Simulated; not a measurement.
# As3C2Y2, PBE: a self-consistent calculation at fixed positions

Program: an electronic-structure code (development build), plane waves with its own PAW datasets. The cell is a known structure type with other elements put in, at an estimated volume. It was generated, and needn't be a real material.

## Input

Lengths are in Å, energies in eV and positions fractional. Keys for the starting density, mixing and convergence are left out.

```yaml
crystal:
  lattice:
    - [3.863851, 0.0, 0.0]
    - [1.931926, -7.809972, 0.0]
    - [0.0, 0.0, -4.120306]
  atoms:
    - { symbol: As, position: [0.0, 0.0, 0.0] }
    - { symbol: C, position: [0.1048, 0.7904, 0.0] }
    - { symbol: C, position: [0.8952, 0.2096, 0.0] }
    - { symbol: As, position: [0.2175, 0.565, 0.0] }
    - { symbol: As, position: [0.7825, 0.435, 0.0] }
    - { symbol: "Y", position: [0.36452, 0.27096, 0.5] }
    - { symbol: "Y", position: [0.63548, 0.72904, 0.5] }
kpoints:
  mp_grid: { grid: [5, 3, 5], shift: [0.0, 0.0, 0.0] }
magnetization:
  spin_polarized: false
scf:
  occupations: { method: fermi_dirac }
  lower_state_search: "off"
hamiltonian:
  pseudopotentials: { kind: paw }
  xc: pbe
basis:
  ecutwfc: 420
```

## Result

- Free energy: -22759.7462 eV per cell, -3251.3923 eV per atom (its zero depends on the PAW datasets)
- Energy extrapolated to zero smearing: -22759.6860 eV per cell
- Valence electrons: 75
- k-points at the start of the run: 24
- Spin: not polarised

Electrons near each atom are the smooth valence density's integral over a sphere (radii in Å: As 1.40, C 1.06, Y 1.40). The spheres may overlap, only waves up to 11 Å⁻¹ are summed, and the values aren't ionic charges.

| Atom | Electrons |
|---|---|
| As 1 | 15.33 |
| C 2 | 4.32 |
| C 3 | 4.32 |
| As 4 | 15.21 |
| As 5 | 15.21 |
| Y 6 | 8.84 |
| Y 7 | 8.84 |

Long-wave Fourier components of the smooth valence density, as its integral over the cell times exp(-iG·r), in electrons:

| h k l | d, Å | Re | Im |
|---|---|---|---|
| 0 1 0 | 7.810 | -12.4 | 0.00 |
| 0 0 1 | 4.120 | 27.6 | 0.00 |
| 0 2 0 | 3.905 | 9.39 | 0.00 |
| 1 0 0 | 3.751 | 11.9 | 0.00 |
| 1 1 0 | 3.751 | 11.9 | 0.00 |
| 0 1 1 | 3.644 | -6.28 | 0.00 |
| 0 1 -1 | 3.644 | -6.28 | 0.00 |
| 1 2 0 | 3.103 | 5.49 | 0.00 |
| 1 -1 0 | 3.103 | 5.50 | 0.00 |
| 0 2 1 | 2.834 | 28.2 | 0.00 |
| 0 2 -1 | 2.834 | 28.2 | 0.00 |
| 1 0 1 | 2.774 | 23.0 | 0.00 |
| 1 0 -1 | 2.774 | 23.0 | 0.00 |
| 1 1 1 | 2.774 | 23.0 | 0.00 |

This state isn't known to be the ground state.
